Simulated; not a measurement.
# Am2Sb2, PBE: a self-consistent calculation at fixed positions

Program: an electronic-structure code (development build), plane waves with its own PAW datasets. The cell is a known structure type with other elements put in, at an estimated volume. It was generated, and needn't be a real material.

## Input

Lengths are in Å, energies in eV and positions fractional. Keys for the starting density, mixing and convergence are left out.

```yaml
crystal:
  lattice:
    - [0.0, 6.34082921, 6.34082921]
    - [3.1704146, 0.0, 3.1704146]
    - [3.1704146, 3.1704146, 0.0]
  atoms:
    - { symbol: Am, position: [0.25, 0.5, 0.5] }
    - { symbol: Am, position: [0.75, 0.5, 0.5] }
    - { symbol: Sb, position: [0.0, 0.0, 0.0] }
    - { symbol: Sb, position: [0.5, 0.0, 0.0] }
kpoints:
  mp_grid: { grid: [3, 5, 5], shift: [0.0, 0.0, 0.0] }
magnetization:
  spin_polarized: true
scf:
  occupations: { method: fermi_dirac }
hamiltonian:
  pseudopotentials: { kind: paw }
  xc: pbe
basis:
  ecutwfc: 420
```

## Result

- Free energy: -44202.4435 eV per cell, -11050.6109 eV per atom (its zero depends on the PAW datasets)
- Energy extrapolated to zero smearing: -44202.3448 eV per cell
- Valence electrons: 64
- k-points at the start of the run: 38 (the crystal's symmetry wasn't imposed)
- Spin: collinear
- Total spin moment of the cell: about 0.0 μB

Electrons near each atom are the smooth valence density's integral over a sphere (radii in Å: Am 1.40, Sb 1.40). The spheres may overlap, only waves up to 11 Å⁻¹ are summed, and the values aren't ionic charges. The spin moments are the program's own, from other spheres that don't overlap.

| Atom | Electrons | Spin moment, μB |
|---|---|---|
| Am 1 | 14.35 | 6.28 |
| Am 2 | 14.35 | -6.28 |
| Sb 3 | 13.26 | 0.00 |
| Sb 4 | 13.26 | 0.00 |

Long-wave Fourier components of the smooth valence density, as the integral over the cell of the density times exp(-iG·r), in electrons:

| h k l | d, Å | Re | Im |
|---|---|---|---|
| 2 0 0 | 3.661 | -0.20 | 0.00 |
| 2 1 1 | 3.661 | -0.20 | 0.00 |
| 0 0 1 | 3.661 | -0.20 | 0.00 |
| 0 1 0 | 3.661 | -0.20 | 0.00 |
| 2 0 1 | 3.170 | 36.9 | 0.00 |
| 2 1 0 | 3.170 | 36.9 | 0.00 |
| 0 1 1 | 3.170 | 36.9 | 0.00 |
| 4 1 1 | 2.242 | 24.9 | 0.00 |
| 2 -1 0 | 2.242 | 24.9 | 0.00 |
| 2 0 -1 | 2.242 | 24.9 | 0.00 |
| 0 1 -1 | 2.242 | 25.0 | 0.00 |
| 2 1 2 | 2.242 | 25.0 | 0.00 |
| 2 2 1 | 2.242 | 25.0 | 0.00 |
| 4 0 1 | 1.912 | 2.35 | 0.00 |

This state isn't known to be the ground state. An open f shell has many self-consistent states, and a run often ends in a higher one.
